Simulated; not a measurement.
# B2CrCl4, r2SCAN: a self-consistent calculation at fixed positions

Program: an electronic-structure code (development build), plane waves with its own PAW datasets. The cell is a slab in vacuum. It was generated, and needn't be a real material.

## Input

Lengths are in Å, energies in eV and positions fractional. Keys for the starting density, mixing and convergence are left out.

```yaml
crystal:
  lattice:
    - [4.471799, 0.0, 0.0]
    - [-0.001832, 4.495699, 0.0]
    - [0.0, 0.0, 21.34713908]
  atoms:
    - { symbol: B, position: [0.243984, 0.740664, 0.41270895] }
    - { symbol: B, position: [0.259017, 0.755372, 0.58772428] }
    - { symbol: Cr, position: [0.765305, 0.261269, 0.49935226] }
    - { symbol: Cl, position: [0.763102, 0.752993, 0.59908311] }
    - { symbol: Cl, position: [0.238897, 0.237234, 0.60182018] }
    - { symbol: Cl, position: [0.734628, 0.753251, 0.39817982] }
    - { symbol: Cl, position: [0.246123, 0.257866, 0.40088498] }
kpoints:
  mp_grid: { grid: [4, 4, 1], shift: [0.5, 0.5, 0.0] }
magnetization:
  spin_polarized: true
scf:
  occupations: { method: fermi_dirac }
hamiltonian:
  pseudopotentials: { kind: paw }
  xc: r2scan
efield:
  axis: 3
  dipole_correction: true
  amplitude: 0.13
basis:
  ecutwfc: 500
```

## Result

- Free energy: -8025.7009 eV per cell, -1146.5287 eV per atom (its zero depends on the PAW datasets)
- Energy extrapolated to zero smearing: -8025.6393 eV per cell
- Valence electrons: 48
- k-points at the start of the run: 8
- Spin: collinear
- Total spin moment of the cell: about 4.1 μB

Electrons near each atom are the smooth valence density's integral over a sphere (radii in Å: B 1.15, Cr 1.40, Cl 1.28). The spheres may overlap, only waves up to 11 Å⁻¹ are summed, and the values aren't ionic charges. The spin moments are the program's own, from other spheres that don't overlap.

| Atom | Electrons | Spin moment, μB |
|---|---|---|
| B 1 | 2.17 | -0.10 |
| B 2 | 2.16 | -0.12 |
| Cr 3 | 12.58 | 4.33 |
| Cl 4 | 6.20 | -0.04 |
| Cl 5 | 6.20 | -0.03 |
| Cl 6 | 6.20 | -0.04 |
| Cl 7 | 6.21 | -0.03 |

Long-wave Fourier components of the smooth valence density, as its integral over the cell times exp(-iG·r), in electrons:

| h k l | d, Å | Re | Im |
|---|---|---|---|
| 0 0 1 | 21.347 | -41.1 | -0.07 |
| 0 0 2 | 10.674 | 23.9 | 0.13 |
| 0 0 3 | 7.116 | -4.45 | -0.17 |
| 0 0 4 | 5.337 | -8.92 | 0.20 |
| 0 1 0 | 4.496 | -0.50 | -7.61 |
| 1 0 0 | 4.472 | 1.47 | 7.58 |
| 0 1 1 | 4.399 | 0.65 | 8.56 |
| 0 1 -1 | 4.399 | 0.47 | 7.63 |
| 1 0 1 | 4.377 | -1.21 | -7.49 |
| 1 0 -1 | 4.377 | -1.57 | -8.63 |
| 0 0 5 | 4.269 | 12.1 | -0.23 |
| 0 1 2 | 4.143 | -0.72 | -10.0 |
| 0 1 -2 | 4.143 | -0.70 | -8.59 |
| 1 0 2 | 4.124 | 1.01 | 8.41 |

This state isn't known to be the ground state.
